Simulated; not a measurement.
# Sb2Ir2Na4PbCsBr3, PBE: a self-consistent calculation at fixed positions

Program: an electronic-structure code (development build), plane waves with its own PAW datasets. The cell is a stack of two films. It was generated, and needn't be a real material.

## Input

Lengths are in Å, energies in eV and positions fractional. Keys for the starting density, mixing and convergence are left out.

```yaml
crystal:
  lattice:
    - [5.705363, 0.002684, -0.002475]
    - [0.002717, 5.791959, -0.005482]
    - [-0.00518, -0.011331, 11.970987]
  atoms:
    - { symbol: Sb, position: [0.578561, 0.303832, 0.028012] }
    - { symbol: Sb, position: [0.141756, 0.966924, 0.272854] }
    - { symbol: Ir, position: [0.880167, 0.707981, 0.397315] }
    - { symbol: Ir, position: [0.378658, 0.737153, 0.362572] }
    - { symbol: Na, position: [0.651021, 0.798467, 0.116623] }
    - { symbol: Na, position: [0.115235, 0.44961, 0.144434] }
    - { symbol: Na, position: [0.067244, 0.235198, 0.469749] }
    - { symbol: Na, position: [0.607605, 0.239783, 0.310801] }
    - { symbol: Pb, position: [0.002537, 0.846866, 0.875053] }
    - { symbol: Cs, position: [0.51597, 0.293768, 0.647438] }
    - { symbol: Br, position: [0.013625, 0.845083, 0.642652] }
    - { symbol: Br, position: [0.49045, 0.821734, 0.873575] }
    - { symbol: Br, position: [0.046439, 0.319892, 0.880773] }
kpoints:
  mp_grid: { grid: [3, 3, 2], shift: [0.0, 0.0, 0.0] }
magnetization:
  spin_polarized: false
scf:
  occupations: { method: fermi_dirac }
  lower_state_search: "off"
hamiltonian:
  pseudopotentials: { kind: paw }
  xc: pbe
basis:
  ecutwfc: 420
```

## Result

- Free energy: -68711.9695 eV per cell, -5285.5361 eV per atom (its zero depends on the PAW datasets)
- Energy extrapolated to zero smearing: -68711.7847 eV per cell
- Valence electrons: 144
- k-points at the start of the run: 10
- Spin: not polarised

Electrons near each atom are the smooth valence density's integral over a sphere (radii in Å: Sb 1.40, Ir 1.40, Na 1.40, Pb 1.40, Cs 1.40, Br 1.40). The spheres may overlap, only waves up to 11 Å⁻¹ are summed, and the values aren't ionic charges.

| Atom | Electrons |
|---|---|
| Sb 1 | 13.00 |
| Sb 2 | 13.60 |
| Ir 3 | 15.68 |
| Ir 4 | 16.03 |
| Na 5 | 8.28 |
| Na 6 | 8.25 |
| Na 7 | 8.28 |
| Na 8 | 8.27 |
| Pb 9 | 11.94 |
| Cs 10 | 6.67 |
| Br 11 | 6.06 |
| Br 12 | 6.11 |
| Br 13 | 6.09 |

Long-wave Fourier components of the smooth valence density, as its integral over the cell times exp(-iG·r), in electrons:

| h k l | d, Å | Re | Im |
|---|---|---|---|
| 0 0 1 | 11.971 | -1.75 | -31.3 |
| 0 0 2 | 5.986 | -0.71 | 31.9 |
| 0 1 0 | 5.792 | 7.23 | 16.4 |
| 1 0 0 | 5.705 | 9.42 | -2.84 |
| 0 1 -1 | 5.218 | -10.7 | -11.8 |
| 0 1 1 | 5.210 | 6.02 | -9.24 |
| 1 0 -1 | 5.152 | -5.44 | 1.72 |
| 1 0 1 | 5.149 | -14.5 | 12.5 |
| 0 1 -2 | 4.166 | 12.2 | -20.4 |
| 0 1 2 | 4.158 | -37.4 | -0.95 |
| 1 0 -2 | 4.132 | -8.00 | 0.04 |
| 1 0 2 | 4.128 | 3.15 | 24.8 |
| 1 1 0 | 4.066 | 8.82 | 6.61 |
| 1 -1 0 | 4.063 | 6.07 | -16.9 |

This state isn't known to be the ground state.
